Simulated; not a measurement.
# Ru3Zr3Si3, PBE: a self-consistent calculation at fixed positions

Program: an electronic-structure code (development build), plane waves with its own PAW datasets. The cell matches entry 1527597 of the Crystallography Open Database, at 0.988 times its volume per atom.

## Input

Lengths are in Å, energies in eV and positions fractional. Keys for the starting density, mixing and convergence are left out.

```yaml
crystal:
  lattice:
    - [3.328021, 5.764301, 0.0]
    - [-3.328021, 5.764301, 0.0]
    - [0.0, 0.0, 3.656451]
  atoms:
    - { symbol: Ru, position: [0.248, 0.752, 0.0] }
    - { symbol: Ru, position: [0.752, 0.0, 0.0] }
    - { symbol: Ru, position: [0.0, 0.248, 0.0] }
    - { symbol: Zr, position: [0.58, 0.42, 0.5] }
    - { symbol: Zr, position: [0.42, 0.0, 0.5] }
    - { symbol: Zr, position: [0.0, 0.58, 0.5] }
    - { symbol: Si, position: [0.0, 0.0, 0.5] }
    - { symbol: Si, position: [0.3333, 0.3334, 0.0] }
    - { symbol: Si, position: [0.6667, 0.6666, 0.0] }
kpoints:
  mp_grid: { grid: [3, 3, 5], shift: [0.0, 0.0, 0.0] }
magnetization:
  spin_polarized: false
scf:
  occupations: { method: fermi_dirac }
  lower_state_search: "off"
hamiltonian:
  pseudopotentials: { kind: paw }
  xc: pbe
basis:
  ecutwfc: 420
```

## Result

- Free energy: -32103.3747 eV per cell, -3567.0416 eV per atom (its zero depends on the PAW datasets)
- Energy extrapolated to zero smearing: -32103.2928 eV per cell
- Valence electrons: 96
- k-points at the start of the run: 12
- Spin: not polarised

Electrons near each atom are the smooth valence density's integral over a sphere (radii in Å: Ru 1.40, Zr 1.40, Si 1.40). The spheres may overlap, only waves up to 11 Å⁻¹ are summed, and the values aren't ionic charges.

| Atom | Electrons |
|---|---|
| Ru 1 | 15.38 |
| Ru 2 | 15.38 |
| Ru 3 | 15.38 |
| Zr 4 | 10.18 |
| Zr 5 | 10.18 |
| Zr 6 | 10.18 |
| Si 7 | 4.06 |
| Si 8 | 3.90 |
| Si 9 | 3.90 |

Long-wave Fourier components of the smooth valence density, as its integral over the cell times exp(-iG·r), in electrons:

| h k l | d, Å | Re | Im |
|---|---|---|---|
| 0 1 0 | 5.764 | 6.87 | 0.00 |
| 1 0 0 | 5.764 | 6.88 | 0.00 |
| 1 1 0 | 5.764 | 6.88 | 0.00 |
| 0 0 1 | 3.656 | 13.8 | 0.00 |
| 1 -1 0 | 3.328 | -14.1 | 8.91 |
| 1 2 0 | 3.328 | -14.1 | 8.91 |
| 2 1 0 | 3.328 | -14.1 | -8.91 |
| 0 1 1 | 3.088 | 12.4 | 0.00 |
| 0 1 -1 | 3.088 | 12.4 | 0.00 |
| 1 0 1 | 3.088 | 12.4 | 0.00 |
| 1 0 -1 | 3.088 | 12.4 | 0.00 |
| 1 1 1 | 3.088 | 12.4 | 0.00 |
| 1 1 -1 | 3.088 | 12.4 | 0.00 |
| 0 2 0 | 2.882 | 2.27 | 0.00 |

This state isn't known to be the ground state.
